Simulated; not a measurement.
# Bi4Sb2, a composed functional: a self-consistent calculation at fixed positions

Program: an electronic-structure code (development build), plane waves with its own PAW datasets. The cell is a known structure type with other elements put in, at an estimated volume. It was generated, and needn't be a real material.

## Input

Lengths are in Å, energies in eV and positions fractional. Keys for the starting density, mixing and convergence are left out.

```yaml
crystal:
  lattice:
    - [4.754441, 0.0, 0.0]
    - [0.0, 4.754441, 0.0]
    - [0.0, 0.0, 7.254333]
  atoms:
    - { symbol: Bi, position: [0.0, 0.0, 0.0] }
    - { symbol: Bi, position: [0.5, 0.5, 0.0] }
    - { symbol: Bi, position: [0.0, 0.5, 0.27] }
    - { symbol: Bi, position: [0.5, 0.0, 0.73] }
    - { symbol: Sb, position: [0.0, 0.5, 0.7] }
    - { symbol: Sb, position: [0.5, 0.0, 0.3] }
kpoints:
  mp_grid: { grid: [4, 4, 3], shift: [0.5, 0.5, 0.5] }
magnetization:
  spin_polarized: false
scf:
  occupations: { method: fermi_dirac }
  lower_state_search: "off"
hamiltonian:
  pseudopotentials: { kind: paw }
  xc: { exchange: r2scan, correlation: pbe }
basis:
  ecutwfc: 500
```

## Result

- Free energy: -62630.5594 eV per cell, -10438.4266 eV per atom (its zero depends on the PAW datasets)
- Energy extrapolated to zero smearing: -62630.4857 eV per cell
- Valence electrons: 90
- k-points at the start of the run: 6
- Spin: not polarised

Electrons near each atom are the smooth valence density's integral over a sphere (radii in Å: Bi 1.40, Sb 1.40). The spheres may overlap, only waves up to 11 Å⁻¹ are summed, and the values aren't ionic charges.

| Atom | Electrons |
|---|---|
| Bi 1 | 12.92 |
| Bi 2 | 12.92 |
| Bi 3 | 12.85 |
| Bi 4 | 12.85 |
| Sb 5 | 13.07 |
| Sb 6 | 13.07 |

Long-wave Fourier components of the smooth valence density, as its integral over the cell times exp(-iG·r), in electrons:

| h k l | d, Å | Re | Im |
|---|---|---|---|
| 0 0 1 | 7.254 | 14.7 | 0.00 |
| 0 1 1 | 3.977 | 0.00 | -0.54 |
| 0 1 -1 | 3.977 | 0.00 | 0.54 |
| 1 0 1 | 3.977 | 0.00 | 0.54 |
| 1 0 -1 | 3.977 | 0.00 | -0.54 |
| 0 0 2 | 3.627 | -15.9 | 0.00 |
| 1 1 0 | 3.362 | -19.3 | 0.00 |
| 1 -1 0 | 3.362 | -19.3 | 0.00 |
| 1 1 1 | 3.050 | 23.5 | 0.00 |
| 1 1 -1 | 3.050 | 23.5 | 0.00 |
| 1 -1 1 | 3.050 | 23.5 | 0.00 |
| 1 -1 -1 | 3.050 | 23.5 | 0.00 |
| 0 1 2 | 2.884 | 0.00 | 6.35 |
| 0 1 -2 | 2.884 | 0.00 | -6.35 |

This state isn't known to be the ground state.
